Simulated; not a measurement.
# Au2As2Na4, r2SCAN: a self-consistent calculation at fixed positions

Program: an electronic-structure code (development build), plane waves with its own PAW datasets. The cell is a known structure type with other elements put in, then strained and with its atoms displaced. It was generated, and needn't be a real material.

## Input

Lengths are in Å, energies in eV and positions fractional. Keys for the starting density, mixing and convergence are left out.

```yaml
crystal:
  lattice:
    - [4.483961, 3.57869, 0.072068]
    - [4.613141, -3.739147, 0.009502]
    - [-0.049864, -0.047507, -5.454207]
  atoms:
    - { symbol: Au, position: [0.488165, 0.488222, 0.008661] }
    - { symbol: Au, position: [0.500596, 0.489616, 0.506658] }
    - { symbol: As, position: [0.257651, 0.755122, 0.750521] }
    - { symbol: As, position: [0.751823, 0.252454, 0.262185] }
    - { symbol: Na, position: [0.67188, 0.952614, 0.742949] }
    - { symbol: Na, position: [0.298842, 0.042058, 0.251258] }
    - { symbol: Na, position: [0.97696, 0.682317, 0.25182] }
    - { symbol: Na, position: [0.04893, 0.293492, 0.75856] }
kpoints:
  mp_grid: { grid: [3, 3, 4], shift: [0.0, 0.5, 0.0] }
magnetization:
  spin_polarized: false
scf:
  occupations: { method: gaussian, width: 0.0647 }
  lower_state_search: "off"
hamiltonian:
  pseudopotentials: { kind: paw }
  xc: r2scan
basis:
  ecutwfc: 500
```

## Result

- Free energy: -42013.6928 eV per cell, -5251.7116 eV per atom (its zero depends on the PAW datasets)
- Energy extrapolated to zero smearing: -42013.6928 eV per cell
- Valence electrons: 104
- k-points at the start of the run: 19
- Spin: not polarised

Electrons near each atom are the smooth valence density's integral over a sphere (radii in Å: Au 1.40, As 1.40, Na 1.40). The spheres may overlap, only waves up to 11 Å⁻¹ are summed, and the values aren't ionic charges.

| Atom | Electrons |
|---|---|
| Au 1 | 18.24 |
| Au 2 | 18.25 |
| As 3 | 14.50 |
| As 4 | 14.59 |
| Na 5 | 8.24 |
| Na 6 | 8.23 |
| Na 7 | 8.23 |
| Na 8 | 8.22 |

Long-wave Fourier components of the smooth valence density, as the integral over the cell of the density times exp(-iG·r), in electrons:

| h k l | d, Å | Re | Im |
|---|---|---|---|
| 0 1 0 | 5.800 | -22.8 | -2.46 |
| 1 0 0 | 5.602 | -23.9 | -2.98 |
| 0 0 1 | 5.453 | -1.07 | -0.17 |
| 1 1 0 | 4.546 | 37.5 | 0.89 |
| 0 1 1 | 3.977 | -14.4 | 2.01 |
| 0 1 -1 | 3.969 | 13.6 | -1.46 |
| 1 0 -1 | 3.957 | -12.9 | -0.38 |
| 1 0 1 | 3.860 | 13.7 | -4.44 |
| 1 -1 0 | 3.657 | 0.88 | -0.65 |
| 1 1 -1 | 3.524 | -2.46 | 2.01 |
| 1 1 1 | 3.460 | 0.74 | -0.80 |
| 1 -1 -1 | 3.062 | 27.2 | 0.13 |
| 1 -1 1 | 3.013 | -25.3 | 1.90 |
| 0 2 0 | 2.900 | 4.05 | 2.97 |

This state isn't known to be the ground state.
